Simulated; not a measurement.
# NiV2Se4, PBE with spin-orbit coupling: a self-consistent calculation at fixed positions

Program: an electronic-structure code (development build), plane waves with its own PAW datasets. The cell is strained, with displaced atoms. It was generated, and needn't be a real material.

## Input

Lengths are in Å, energies in eV and positions fractional. Keys for the starting density, mixing and convergence are left out.

```yaml
crystal:
  lattice:
    - [-0.02118, 3.360703, -0.008385]
    - [2.98025, -1.699276, -0.023095]
    - [0.394958, 0.026306, -11.41666]
  atoms:
    - { symbol: Ni, position: [0.941987, 0.961176, 0.995166], spin: 2, spin_axis: [0.03457, 0.0023, -0.9994] }
    - { symbol: V, position: [0.965815, 0.91032, 0.742231], spin: 2, spin_axis: [0.03457, 0.0023, -0.9994] }
    - { symbol: V, position: [0.0654, 0.075415, 0.257549], spin: 2, spin_axis: [0.03457, 0.0023, -0.9994] }
    - { symbol: Se, position: [0.326031, 0.661284, 0.622001] }
    - { symbol: Se, position: [0.683681, 0.30788, 0.359024] }
    - { symbol: Se, position: [0.34384, 0.705955, 0.115995] }
    - { symbol: Se, position: [0.637353, 0.303304, 0.893454] }
kpoints:
  mp_grid: { grid: [6, 6, 2], shift: [0.5, 0.5, 0.0] }
magnetization:
  noncollinear: true
  spin_orbit: true
scf:
  occupations: { method: fermi_dirac }
hamiltonian:
  pseudopotentials: { kind: paw_fr }
  xc: pbe
basis:
  ecutwfc: 420
```

## Result

- Free energy: -33543.6737 eV per cell, -4791.9534 eV per atom (its zero depends on the PAW datasets)
- Energy extrapolated to zero smearing: -33543.5824 eV per cell
- Valence electrons: 108
- k-points at the start of the run: 72
- Spin: spinor wavefunctions
- Total spin moment of the cell: about (0.0, 0.0, -1.6) μB

Electrons near each atom are the smooth valence density's integral over a sphere (radii in Å: Ni 1.38, V 1.40, Se 1.40). The spheres may overlap, only waves up to 11 Å⁻¹ are summed, and the values aren't ionic charges. The spin moments are the program's own, under a smooth weight round each atom that overlaps its neighbours', so an atom can show some of a neighbour's spin and they needn't add up to the total.

| Atom | Electrons | Spin moment (x, y, z), μB |
|---|---|---|
| Ni 1 | 18.37 | 0.00, 0.00, 0.12 |
| V 2 | 12.46 | -0.03, 0.01, -0.83 |
| V 3 | 12.90 | 0.01, 0.01, -0.75 |
| Se 4 | 15.25 | 0.00, 0.00, -0.01 |
| Se 5 | 15.49 | 0.00, 0.00, -0.03 |
| Se 6 | 15.44 | 0.00, 0.00, 0.01 |
| Se 7 | 15.50 | 0.00, 0.00, 0.02 |

Long-wave Fourier components of the smooth valence density, as its integral over the cell times exp(-iG·r), in electrons:

| h k l | d, Å | Re | Im |
|---|---|---|---|
| 0 0 1 | 11.412 | 19.1 | -1.42 |
| 0 0 2 | 5.706 | -3.39 | 0.39 |
| 0 0 3 | 3.804 | 24.6 | 5.98 |
| 0 1 0 | 2.967 | 11.5 | 3.16 |
| 1 -1 0 | 2.940 | 3.87 | -0.07 |
| 1 0 0 | 2.908 | 5.92 | 2.77 |
| 0 1 1 | 2.902 | 4.61 | 1.55 |
| 1 -1 -1 | 2.859 | 9.61 | -4.50 |
| 0 0 4 | 2.853 | -10.9 | -0.89 |
| 0 1 -1 | 2.841 | 22.8 | 3.92 |
| 1 0 1 | 2.836 | 6.17 | 5.65 |
| 1 -1 1 | 2.836 | 13.9 | 1.97 |
| 1 0 -1 | 2.801 | 9.95 | 4.72 |
| 0 1 2 | 2.681 | 35.9 | 5.77 |

This state isn't known to be the ground state.
